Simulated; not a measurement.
# Sb4Tm2, r2SCAN: a self-consistent calculation at fixed positions

Program: an electronic-structure code (development build), plane waves with its own PAW datasets. The cell is a known structure type with other elements put in, at an estimated volume. It was generated, and needn't be a real material.

## Input

Lengths are in Å, energies in eV and positions fractional. Keys for the starting density, mixing and convergence are left out.

```yaml
crystal:
  lattice:
    - [0.0, 4.486597, 0.0]
    - [4.486597, 0.0, 0.0]
    - [2.243298, 2.243298, -7.552402]
  atoms:
    - { symbol: Sb, position: [0.41, 0.41, 0.18] }
    - { symbol: Sb, position: [0.16, 0.66, 0.68] }
    - { symbol: Sb, position: [0.34, 0.84, 0.32] }
    - { symbol: Sb, position: [0.59, 0.59, 0.82] }
    - { symbol: Tm, position: [0.0, 0.0, 0.0] }
    - { symbol: Tm, position: [0.75, 0.25, 0.5] }
kpoints:
  mp_grid: { grid: [4, 4, 3], shift: [0.5, 0.5, 0.0] }
magnetization:
  spin_polarized: false
scf:
  occupations: { method: fermi_dirac }
  lower_state_search: standard
hamiltonian:
  pseudopotentials: { kind: paw }
  xc: r2scan
basis:
  ecutwfc: 500
```

## Result

- Free energy: -51839.0208 eV per cell, -8639.8368 eV per atom (its zero depends on the PAW datasets)
- Energy extrapolated to zero smearing: -51838.7236 eV per cell
- Valence electrons: 106
- k-points at the start of the run: 16
- Spin: not polarised

Electrons near each atom are the smooth valence density's integral over a sphere (radii in Å: Sb 1.40, Tm 1.40). The spheres may overlap, only waves up to 11 Å⁻¹ are summed, and the values aren't ionic charges.

| Atom | Electrons |
|---|---|
| Sb 1 | 13.55 |
| Sb 2 | 13.55 |
| Sb 3 | 13.55 |
| Sb 4 | 13.55 |
| Tm 5 | 20.86 |
| Tm 6 | 20.86 |

Long-wave Fourier components of the smooth valence density, as its integral over the cell times exp(-iG·r), in electrons:

| h k l | d, Å | Re | Im |
|---|---|---|---|
| 0 1 0 | 4.301 | -0.47 | 0.47 |
| 0 1 1 | 4.301 | -0.47 | -0.47 |
| 1 0 0 | 4.301 | -0.47 | -0.47 |
| 1 0 1 | 4.301 | -0.47 | 0.47 |
| 0 0 2 | 3.776 | 8.58 | 0.00 |
| 0 1 2 | 3.350 | 19.2 | -19.2 |
| 0 1 -1 | 3.350 | 19.2 | 19.2 |
| 1 0 2 | 3.350 | 19.2 | 19.2 |
| 1 0 -1 | 3.350 | 19.2 | -19.2 |
| 1 1 0 | 2.925 | 45.9 | 0.00 |
| 1 1 2 | 2.925 | 45.9 | 0.00 |
| 1 -1 1 | 2.925 | 45.9 | 0.00 |
| 1 -1 -1 | 2.925 | 45.9 | 0.00 |
| 0 1 3 | 2.506 | 28.5 | 28.5 |

This state isn't known to be the ground state.
